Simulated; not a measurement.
# Mn2O4, LDA: a self-consistent calculation at fixed positions

Program: an electronic-structure code (development build), plane waves with its own PAW datasets. The cell is a known structure type with other elements put in, at an estimated volume. It was generated, and needn't be a real material.

## Input

Lengths are in Å, energies in eV and positions fractional. Keys for the starting density, mixing and convergence are left out.

```yaml
crystal:
  lattice:
    - [4.5163264, 0.0, 0.0]
    - [0.0, 4.5163264, 0.0]
    - [0.0, 0.0, 2.96881473]
  atoms:
    - { symbol: Mn, position: [0.0, 0.0, 0.0], spin: 3.0 }
    - { symbol: Mn, position: [0.5, 0.5, 0.5], spin: -3.0 }
    - { symbol: O, position: [0.304, 0.304, 0.0] }
    - { symbol: O, position: [0.696, 0.696, 0.0] }
    - { symbol: O, position: [0.804, 0.196, 0.5] }
    - { symbol: O, position: [0.196, 0.804, 0.5] }
kpoints:
  mp_grid: { grid: [4, 4, 6], shift: [0.0, 0.0, 0.0] }
magnetization:
  spin_polarized: true
scf:
  occupations: { method: fermi_dirac }
hamiltonian:
  pseudopotentials: { kind: paw }
  xc: lda
basis:
  ecutwfc: 420
```

## Result

- Free energy: -9902.9702 eV per cell, -1650.4950 eV per atom (its zero depends on the PAW datasets)
- Energy extrapolated to zero smearing: -9902.9394 eV per cell
- Valence electrons: 54
- k-points at the start of the run: 28
- Spin: collinear
- Total spin moment of the cell: about 0.0 μB

Electrons near each atom are the smooth valence density's integral over a sphere (radii in Å: Mn 1.40, O 0.95). The spheres may overlap, only waves up to 11 Å⁻¹ are summed, and the values aren't ionic charges. The spin moments are the program's own, from other spheres that don't overlap.

| Atom | Electrons | Spin moment, μB |
|---|---|---|
| Mn 1 | 15.40 | 2.25 |
| Mn 2 | 15.40 | -2.25 |
| O 3 | 5.62 | -0.03 |
| O 4 | 5.62 | -0.03 |
| O 5 | 5.62 | 0.03 |
| O 6 | 5.62 | 0.03 |

Long-wave Fourier components of the smooth valence density, as its integral over the cell times exp(-iG·r), in electrons:

| h k l | d, Å | Re | Im |
|---|---|---|---|
| 1 1 0 | 3.193 | 23.0 | 0.00 |
| 1 -1 0 | 3.193 | 23.0 | 0.00 |
| 0 1 1 | 2.481 | 12.9 | 0.00 |
| 0 1 -1 | 2.481 | 12.9 | 0.00 |
| 1 0 1 | 2.481 | 12.9 | 0.00 |
| 1 0 -1 | 2.481 | 12.9 | 0.00 |
| 0 2 0 | 2.258 | 5.98 | 0.00 |
| 2 0 0 | 2.258 | 5.98 | 0.00 |
| 1 1 1 | 2.174 | -11.8 | 0.00 |
| 1 1 -1 | 2.174 | -11.8 | 0.00 |
| 1 -1 1 | 2.174 | 11.8 | 0.00 |
| 1 -1 -1 | 2.174 | 11.8 | 0.00 |
| 1 2 0 | 2.020 | 7.15 | 0.00 |
| 1 -2 0 | 2.020 | -7.15 | 0.00 |

This state isn't known to be the ground state.
